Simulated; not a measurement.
# Pt8Ti, a composed functional: a self-consistent calculation at fixed positions

Program: an electronic-structure code (development build), plane waves with its own PAW datasets. The cell is a slab in vacuum. It was generated, and needn't be a real material.

## Input

Lengths are in Å, energies in eV and positions fractional. Keys for the starting density, mixing and convergence are left out.

```yaml
crystal:
  lattice:
    - [6.339963, 0.0, 0.0]
    - [-0.430884, -6.249552, 0.0]
    - [0.0, 0.0, 19.40544273]
  atoms:
    - { symbol: Pt, position: [0.634047, 0.029962, 0.43889097] }
    - { symbol: Pt, position: [0.963911, 0.371711, 0.4404064] }
    - { symbol: Pt, position: [0.240127, 0.081459, 0.49685304] }
    - { symbol: Pt, position: [0.897223, 0.752519, 0.50419413] }
    - { symbol: Ti, position: [0.855132, 0.13949, 0.56197856] }
    - { symbol: Pt, position: [0.192709, 0.479449, 0.56067739] }
    - { symbol: Pt, position: [0.295731, 0.717503, 0.43802144] }
    - { symbol: Pt, position: [0.526908, 0.812369, 0.55975878] }
    - { symbol: Pt, position: [0.583172, 0.415666, 0.5026] }
kpoints:
  mp_grid: { grid: [3, 3, 1], shift: [0.0, 0.0, 0.0] }
magnetization:
  spin_polarized: false
scf:
  occupations: { method: fermi_dirac }
  lower_state_search: "off"
hamiltonian:
  pseudopotentials: { kind: paw }
  xc: { exchange: r2scan, correlation: pbesol }
efield:
  axis: 3
  dipole_correction: true
basis:
  ecutwfc: 500
```

## Result

- Free energy: -102902.8970 eV per cell, -11433.6552 eV per atom (its zero depends on the PAW datasets)
- Energy extrapolated to zero smearing: -102902.7116 eV per cell
- Valence electrons: 156
- k-points at the start of the run: 5
- Spin: not polarised

Electrons near each atom are the smooth valence density's integral over a sphere (radii in Å: Pt 1.40, Ti 1.40). The spheres may overlap, only waves up to 11 Å⁻¹ are summed, and the values aren't ionic charges.

| Atom | Electrons |
|---|---|
| Pt 1 | 16.82 |
| Pt 2 | 16.81 |
| Pt 3 | 16.86 |
| Pt 4 | 16.89 |
| Ti 5 | 10.54 |
| Pt 6 | 16.80 |
| Pt 7 | 16.82 |
| Pt 8 | 16.87 |
| Pt 9 | 16.85 |

Long-wave Fourier components of the smooth valence density, as its integral over the cell times exp(-iG·r), in electrons:

| h k l | d, Å | Re | Im |
|---|---|---|---|
| 0 0 1 | 19.405 | -147 | -1.92 |
| 0 0 2 | 9.703 | 121 | 3.37 |
| 0 0 3 | 6.468 | -85.5 | -3.99 |
| 1 0 0 | 6.325 | -3.48 | -2.29 |
| 0 1 0 | 6.250 | -1.34 | 5.98 |
| 1 0 1 | 6.014 | 3.98 | 0.68 |
| 1 0 -1 | 6.014 | 2.32 | 3.17 |
| 0 1 1 | 5.949 | -0.34 | -7.72 |
| 0 1 -1 | 5.949 | 2.77 | -3.12 |
| 1 0 2 | 5.299 | -3.66 | 1.31 |
| 1 0 -2 | 5.299 | -0.91 | -3.19 |
| 0 1 2 | 5.254 | 2.00 | 8.03 |
| 0 1 -2 | 5.254 | -3.73 | -0.19 |
| 0 0 4 | 4.851 | 47.7 | 3.66 |

This state isn't known to be the ground state.
